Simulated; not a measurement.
# Si2Se4Hg, HSE06: a self-consistent calculation at fixed positions

Program: an electronic-structure code (development build), plane waves with its own PAW datasets. The cell is a known structure type with other elements put in, then strained and with its atoms displaced. It was generated, and needn't be a real material.

## Input

Lengths are in Å, energies in eV and positions fractional. Keys for the starting density, mixing and convergence are left out.

```yaml
crystal:
  lattice:
    - [-0.342913, 5.573651, 0.084924]
    - [5.839778, -0.342913, -0.057561]
    - [2.80272, 2.535274, -5.222392]
  atoms:
    - { symbol: Si, position: [0.751681, 0.243061, 0.500473] }
    - { symbol: Se, position: [0.380857, 0.363272, 0.754263] }
    - { symbol: Se, position: [0.624945, 0.123228, 0.250209] }
    - { symbol: Se, position: [0.887171, 0.879881, 0.746395] }
    - { symbol: Se, position: [0.117334, 0.612521, 0.249783] }
    - { symbol: Si, position: [0.499715, 0.507247, 0.001243] }
    - { symbol: Hg, position: [0.990984, 0.998355, 0.005267] }
kpoints:
  mp_grid: { grid: [2, 2, 2], shift: [0, 0, 0] }
magnetization:
  spin_polarized: false
scf:
  occupations: { method: gaussian, width: 0.0328 }
hamiltonian:
  pseudopotentials: { kind: paw }
  xc: hse06
basis:
  ecutwfc: 420
```

## Result

The hybrid ran on the mesh above. Its free energy and density were then corrected to a 4×4×4 mesh, by adding the change that a PBE run showed between the two meshes.

- Free energy: -36969.5379 eV per cell, -5281.3626 eV per atom (its zero depends on the PAW datasets)
- Valence electrons: 92
- k-points at the start of the run: 8
- Spin: not polarised

Electrons near each atom are the smooth valence density's integral over a sphere (radii in Å: Si 1.40, Se 1.40, Hg 1.40). The spheres may overlap, only waves up to 11 Å⁻¹ are summed, and the values aren't ionic charges.

| Atom | Electrons |
|---|---|
| Si 1 | 3.42 |
| Se 2 | 15.28 |
| Se 3 | 15.19 |
| Se 4 | 15.36 |
| Se 5 | 15.22 |
| Si 6 | 3.33 |
| Hg 7 | 19.07 |

Long-wave Fourier components of the smooth valence density, as its integral over the cell times exp(-iG·r), in electrons:

| h k l | d, Å | Re | Im |
|---|---|---|---|
| 0 0 1 | 5.234 | 16.8 | -0.70 |
| 0 1 1 | 5.116 | 14.0 | 3.31 |
| 0 1 0 | 5.041 | 14.6 | -3.76 |
| 1 0 0 | 4.957 | 14.9 | 3.31 |
| 1 0 1 | 4.841 | 14.4 | -2.47 |
| 1 -1 0 | 4.272 | 15.4 | -0.57 |
| 1 1 1 | 3.790 | 14.5 | 3.02 |
| 1 -1 -1 | 3.368 | 14.0 | -45.4 |
| 1 -1 1 | 3.254 | 18.1 | 45.8 |
| 1 1 0 | 3.082 | 14.2 | 45.1 |
| 1 1 2 | 3.058 | 15.4 | -44.0 |
| 0 1 2 | 3.014 | 12.0 | -0.78 |
| 1 0 -1 | 2.992 | 10.4 | -0.07 |
| 0 1 -1 | 2.968 | 10.7 | -0.42 |

This state isn't known to be the ground state.
